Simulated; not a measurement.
# CuO4Pr2, PBE: a self-consistent calculation at fixed positions

Program: an electronic-structure code (development build), plane waves with its own PAW datasets. The cell is strained, with displaced atoms. It was generated, and needn't be a real material.

## Input

Lengths are in Å, energies in eV and positions fractional. Keys for the starting density, mixing and convergence are left out.

```yaml
crystal:
  lattice:
    - [0.07101, 3.980458, -0.017454]
    - [3.844003, 0.07101, -0.018462]
    - [1.985968, 2.052641, -6.062685]
  atoms:
    - { symbol: Cu, position: [0.99062, 0.003838, 0.984323] }
    - { symbol: O, position: [0.479744, 0.018726, 0.012507] }
    - { symbol: O, position: [0.98648, 0.488823, 0.008252] }
    - { symbol: O, position: [0.761446, 0.26023, 0.503629] }
    - { symbol: O, position: [0.267497, 0.738461, 0.514075] }
    - { symbol: Pr, position: [0.333574, 0.335626, 0.304453] }
    - { symbol: Pr, position: [0.639624, 0.63044, 0.717032] }
kpoints:
  mp_grid: { grid: [5, 5, 3], shift: [0.0, 0.0, 0.0] }
magnetization:
  spin_polarized: false
scf:
  occupations: { method: fermi_dirac }
  lower_state_search: "off"
hamiltonian:
  pseudopotentials: { kind: paw }
  xc: pbe
basis:
  ecutwfc: 420
```

## Result

- Free energy: -22771.4747 eV per cell, -3253.0678 eV per atom (its zero depends on the PAW datasets)
- Energy extrapolated to zero smearing: -22771.0877 eV per cell
- Valence electrons: 69
- k-points at the start of the run: 38
- Spin: not polarised

Electrons near each atom are the smooth valence density's integral over a sphere (radii in Å: Cu 1.40, O 0.95, Pr 1.40). The spheres may overlap, only waves up to 11 Å⁻¹ are summed, and the values aren't ionic charges.

| Atom | Electrons |
|---|---|
| Cu 1 | 19.14 |
| O 2 | 5.66 |
| O 3 | 5.66 |
| O 4 | 5.72 |
| O 5 | 5.71 |
| Pr 6 | 10.49 |
| Pr 7 | 10.54 |

Long-wave Fourier components of the smooth valence density, as its integral over the cell times exp(-iG·r), in electrons:

| h k l | d, Å | Re | Im |
|---|---|---|---|
| 0 0 1 | 6.044 | 12.0 | 2.01 |
| 1 0 1 | 3.789 | 6.78 | 2.19 |
| 1 0 0 | 3.769 | 7.22 | 0.02 |
| 0 1 1 | 3.671 | 7.20 | -0.25 |
| 0 1 0 | 3.652 | 6.41 | -2.24 |
| 0 0 2 | 3.022 | 22.7 | 1.98 |
| 1 0 2 | 2.843 | 22.5 | 3.30 |
| 1 0 -1 | 2.819 | 23.6 | 0.59 |
| 1 1 1 | 2.815 | 6.88 | 4.24 |
| 0 1 2 | 2.794 | 23.0 | 1.14 |
| 0 1 -1 | 2.768 | 23.9 | -0.75 |
| 1 -1 0 | 2.715 | 6.76 | 0.65 |
| 1 1 2 | 2.565 | 11.1 | 1.78 |
| 1 1 0 | 2.539 | 10.8 | -1.40 |

This state isn't known to be the ground state.
